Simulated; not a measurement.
# CrAuS2, a composed functional: a self-consistent calculation at fixed positions

Program: an electronic-structure code (development build), plane waves with its own PAW datasets. The cell is a known structure type with other elements put in, at an estimated volume. It was generated, and needn't be a real material.

## Input

Lengths are in Å, energies in eV and positions fractional. Keys for the starting density, mixing and convergence are left out.

```yaml
crystal:
  lattice:
    - [1.67165929, 2.89539674, 0.0]
    - [-1.67165929, 2.89539674, 0.0]
    - [0.0, 0.0, 6.24636441]
  atoms:
    - { symbol: Cr, position: [0.0, 0.0, 0.0], spin: 3.0 }
    - { symbol: Au, position: [0.0, 0.0, 0.5], spin: 0.0 }
    - { symbol: S, position: [0.3333, 0.3334, 0.245], spin: 0.0 }
    - { symbol: S, position: [0.6667, 0.6666, 0.755], spin: 0.0 }
kpoints:
  mp_grid: { grid: [4, 4, 2], shift: [0, 0, 0] }
magnetization:
  spin_polarized: true
scf:
  occupations: { method: fermi_dirac }
hamiltonian:
  pseudopotentials: { kind: paw }
  xc:
    exchange: pbe
    correlation: pbe
    exx: { coeff: 0.384, omega: 0.133 }
basis:
  ecutwfc: 420
```

## Result

The hybrid ran on the mesh above. Its free energy and density were then corrected to a 6×6×3 mesh, by adding the change that a PBE run showed between the two meshes.

- Free energy: -18336.7593 eV per cell, -4584.1898 eV per atom (its zero depends on the PAW datasets)
- Valence electrons: 45
- k-points at the start of the run: 14
- Spin: collinear
- Total spin moment of the cell: about 3.1 μB

Electrons near each atom are the smooth valence density's integral over a sphere (radii in Å: Cr 1.40, Au 1.40, S 1.32). The spheres may overlap, only waves up to 11 Å⁻¹ are summed, and the values aren't ionic charges. The spin moments are the program's own, from other spheres that don't overlap.

| Atom | Electrons | Spin moment, μB |
|---|---|---|
| Cr 1 | 13.24 | 2.95 |
| Au 2 | 18.11 | -0.01 |
| S 3 | 5.65 | -0.08 |
| S 4 | 5.65 | -0.08 |

Long-wave Fourier components of the smooth valence density, as its integral over the cell times exp(-iG·r), in electrons:

| h k l | d, Å | Re | Im |
|---|---|---|---|
| 0 0 1 | 6.246 | -4.01 | 0.00 |
| 0 0 2 | 3.123 | 16.1 | 0.00 |
| 0 1 0 | 2.895 | 18.0 | 0.00 |
| 1 0 0 | 2.895 | 18.0 | 0.00 |
| 1 1 0 | 2.895 | 18.0 | 0.00 |
| 0 1 1 | 2.627 | -5.49 | 0.00 |
| 0 1 -1 | 2.627 | 1.52 | 0.00 |
| 1 0 1 | 2.627 | -5.49 | 0.00 |
| 1 0 -1 | 2.627 | 1.52 | 0.00 |
| 1 1 1 | 2.627 | 1.52 | 0.00 |
| 1 1 -1 | 2.627 | -5.49 | 0.00 |
| 0 1 2 | 2.123 | 15.8 | 0.00 |
| 0 1 -2 | 2.123 | 16.1 | 0.00 |
| 1 0 2 | 2.123 | 15.8 | 0.00 |

This state isn't known to be the ground state.
